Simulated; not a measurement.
# FeO3Ba, PBE +U: a self-consistent calculation at fixed positions

Program: an electronic-structure code (development build), plane waves with its own PAW datasets. The cell is strained, with displaced atoms. It was generated, and needn't be a real material.

## Input

Lengths are in Å, energies in eV and positions fractional. Keys for the starting density, mixing and convergence are left out.

```yaml
crystal:
  lattice:
    - [4.105184, -0.010652, 0.012217]
    - [-0.010652, 4.162993, -0.003559]
    - [0.012217, -0.003559, 4.058638]
  atoms:
    - { symbol: Fe, position: [0.483123, 0.518022, 0.515283] }
    - { symbol: O, position: [0.505097, 0.450711, 0.017108] }
    - { symbol: O, position: [0.00911, 0.519677, 0.465558] }
    - { symbol: O, position: [0.469861, 0.981336, 0.498613] }
    - { symbol: Ba, position: [0.023977, 0.04227, 0.020673] }
kpoints:
  mp_grid: { grid: [5, 4, 5], shift: [0.5, 0.0, 0.5] }
magnetization:
  spin_polarized: true
scf:
  occupations: { method: fermi_dirac, width: 0.0254 }
hamiltonian:
  pseudopotentials: { kind: paw }
  xc: pbe
  hubbard:
    projectors: all-electron-ortho-atomic
    sites:
      - { species: Fe, l: d, u_eff: 4.79 }
      - { species: O, l: p, u_eff: 0.0 }
    v: [{ species: [Fe, O], l: [d, p], v: 0.64, r_cut: 2.317 }]
basis:
  ecutwfc: 420
```

## Result

- Free energy: -12131.7251 eV per cell, -2426.3450 eV per atom (its zero depends on the PAW datasets)
- Energy extrapolated to zero smearing: -12131.7234 eV per cell
- Valence electrons: 44
- k-points at the start of the run: 51
- Spin: collinear
- Total spin moment of the cell: about 4.1 μB

Electrons near each atom are the smooth valence density's integral over a sphere (radii in Å: Fe 1.40, O 0.95, Ba 1.40). The spheres may overlap, only waves up to 11 Å⁻¹ are summed, and the values aren't ionic charges. The spin moments are the program's own, from other spheres that don't overlap.

| Atom | Electrons | Spin moment, μB |
|---|---|---|
| Fe 1 | 15.61 | 3.53 |
| O 2 | 5.59 | 0.03 |
| O 3 | 5.58 | 0.04 |
| O 4 | 5.58 | 0.04 |
| Ba 5 | 7.42 | 0.01 |

Long-wave Fourier components of the smooth valence density, as the integral over the cell of the density times exp(-iG·r), in electrons:

| h k l | d, Å | Re | Im |
|---|---|---|---|
| 0 1 0 | 4.163 | -12.4 | -0.31 |
| 1 0 0 | 4.105 | -12.5 | -3.29 |
| 0 0 1 | 4.059 | -12.4 | -1.19 |
| 1 -1 0 | 2.930 | 9.30 | 0.71 |
| 1 1 0 | 2.916 | 9.60 | -0.73 |
| 0 1 -1 | 2.909 | 9.86 | -4.39 |
| 0 1 1 | 2.904 | 9.35 | -4.58 |
| 1 0 1 | 2.895 | 9.58 | 0.01 |
| 1 0 -1 | 2.878 | 9.52 | 3.77 |
| 1 -1 1 | 2.382 | 3.03 | -1.52 |
| 1 1 1 | 2.371 | 2.98 | 1.90 |
| 1 -1 -1 | 2.370 | 3.69 | -3.72 |
| 1 1 -1 | 2.365 | 2.65 | -0.35 |
| 0 2 0 | 2.082 | 18.1 | -0.71 |

This state isn't known to be the ground state.
